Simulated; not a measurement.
# As2Mg2Na2, PBE: a self-consistent calculation at fixed positions

Program: an electronic-structure code (development build), plane waves with its own PAW datasets. The cell is disordered. It was generated, and needn't be a real material.

## Input

Lengths are in Å, energies in eV and positions fractional. Keys for the starting density, mixing and convergence are left out.

```yaml
crystal:
  lattice:
    - [4.913662, -0.224034, -0.876051]
    - [0.173336, 4.994394, -0.338076]
    - [-0.239731, 0.306732, 5.834158]
  atoms:
    - { symbol: As, position: [0.920357, 0.191859, 0.746358] }
    - { symbol: As, position: [0.859634, 0.213573, 0.194999] }
    - { symbol: Mg, position: [0.430727, 0.168153, 0.825436] }
    - { symbol: Mg, position: [0.535802, 0.442453, 0.451268] }
    - { symbol: Na, position: [0.791912, 0.695477, 0.936466] }
    - { symbol: Na, position: [0.344281, 0.921242, 0.249853] }
kpoints:
  mp_grid: { grid: [4, 4, 3], shift: [0.5, 0.0, 0.0] }
magnetization:
  spin_polarized: false
scf:
  occupations: { method: fermi_dirac }
  lower_state_search: "off"
hamiltonian:
  pseudopotentials: { kind: paw }
  xc: pbe
basis:
  ecutwfc: 420
```

## Result

- Free energy: -16532.4068 eV per cell, -2755.4011 eV per atom (its zero depends on the PAW datasets)
- Energy extrapolated to zero smearing: -16532.3869 eV per cell
- Valence electrons: 68
- k-points at the start of the run: 24
- Spin: not polarised

Electrons near each atom are the smooth valence density's integral over a sphere (radii in Å: As 1.40, Mg 1.40, Na 1.40). The spheres may overlap, only waves up to 11 Å⁻¹ are summed, and the values aren't ionic charges.

| Atom | Electrons |
|---|---|
| As 1 | 14.09 |
| As 2 | 14.01 |
| Mg 3 | 9.09 |
| Mg 4 | 8.97 |
| Na 5 | 8.40 |
| Na 6 | 8.38 |

Long-wave Fourier components of the smooth valence density, as the integral over the cell of the density times exp(-iG·r), in electrons:

| h k l | d, Å | Re | Im |
|---|---|---|---|
| 0 0 1 | 5.706 | 7.18 | 1.08 |
| 0 1 0 | 5.008 | 7.92 | -23.8 |
| 1 0 0 | 4.876 | 1.10 | 15.4 |
| 1 0 -1 | 4.184 | 10.7 | 2.31 |
| 0 1 -1 | 3.795 | 1.12 | 2.30 |
| 0 1 1 | 3.733 | 13.3 | 2.09 |
| 1 -1 0 | 3.498 | -2.96 | 0.74 |
| 1 1 0 | 3.490 | 11.9 | -14.0 |
| 1 0 1 | 3.363 | 5.22 | 9.73 |
| 1 1 -1 | 3.227 | -5.23 | 9.27 |
| 1 -1 -1 | 3.195 | -3.95 | -10.9 |
| 0 0 2 | 2.853 | -17.8 | 7.40 |
| 1 -1 1 | 2.807 | -1.69 | 9.19 |
| 1 1 1 | 2.777 | -19.5 | -10.4 |

This state isn't known to be the ground state.
